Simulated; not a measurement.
# F6VHfCl, PBE: a self-consistent calculation at fixed positions

Program: an electronic-structure code (development build), plane waves with its own PAW datasets. The cell is a crystal's, with a point defect. It was generated, and needn't be a real material.

## Input

Lengths are in Å, energies in eV and positions fractional. Keys for the starting density, mixing and convergence are left out.

```yaml
crystal:
  lattice:
    - [0.018484, 4.476933, 4.657444]
    - [4.41692, 0.022196, 4.653733]
    - [4.366202, 4.422503, 0.072914]
  atoms:
    - { symbol: F, position: [0.243028, 0.280031, 0.713906] }
    - { symbol: F, position: [0.741695, 0.754074, 0.239166] }
    - { symbol: F, position: [0.746276, 0.284538, 0.252724] }
    - { symbol: F, position: [0.316712, 0.717945, 0.750585] }
    - { symbol: F, position: [0.224135, 0.762345, 0.238924] }
    - { symbol: F, position: [0.750983, 0.238501, 0.778433] }
    - { symbol: V, position: [0.44736, 0.532296, 0.494211] }
    - { symbol: Hf, position: [0.982643, 0.013699, 0.028424] }
    - { symbol: Cl, position: [0.316439, 0.355718, 0.140828] }
kpoints:
  mp_grid: { grid: [4, 4, 4], shift: [0.5, 0.5, 0.5] }
magnetization:
  spin_polarized: false
scf:
  occupations: { method: fermi_dirac }
  lower_state_search: "off"
hamiltonian:
  pseudopotentials: { kind: paw }
  xc: pbe
basis:
  ecutwfc: 420
```

## Result

- Free energy: -24567.0450 eV per cell, -2729.6717 eV per atom (its zero depends on the PAW datasets)
- Energy extrapolated to zero smearing: -24566.8311 eV per cell
- Valence electrons: 88
- k-points at the start of the run: 32
- Spin: not polarised

Electrons near each atom are the smooth valence density's integral over a sphere (radii in Å: F 0.96, V 1.40, Hf 1.40, Cl 1.28). The spheres may overlap, only waves up to 11 Å⁻¹ are summed, and the values aren't ionic charges.

| Atom | Electrons |
|---|---|
| F 1 | 6.63 |
| F 2 | 6.62 |
| F 3 | 6.66 |
| F 4 | 6.64 |
| F 5 | 6.72 |
| F 6 | 6.65 |
| V 7 | 11.59 |
| Hf 8 | 23.49 |
| Cl 9 | 6.12 |

Long-wave Fourier components of the smooth valence density, as its integral over the cell times exp(-iG·r), in electrons:

| h k l | d, Å | Re | Im |
|---|---|---|---|
| 1 1 1 | 5.211 | 14.9 | 0.35 |
| 1 0 0 | 5.184 | 7.51 | -5.55 |
| 0 1 0 | 5.180 | 4.97 | -4.20 |
| 0 0 1 | 5.101 | 14.8 | -8.85 |
| 1 1 0 | 4.618 | 40.7 | 5.59 |
| 1 0 1 | 4.438 | 36.8 | 0.43 |
| 0 1 1 | 4.382 | 37.2 | -7.11 |
| 2 1 1 | 3.228 | 15.8 | -6.54 |
| 1 2 1 | 3.204 | 16.8 | -5.04 |
| 0 1 -1 | 3.173 | 15.9 | -1.83 |
| 1 0 -1 | 3.154 | 16.0 | 8.85 |
| 1 -1 0 | 3.130 | 18.1 | 11.4 |
| 1 1 2 | 3.107 | 17.5 | 2.37 |
| 2 2 1 | 2.784 | 8.40 | -4.68 |

This state isn't known to be the ground state.
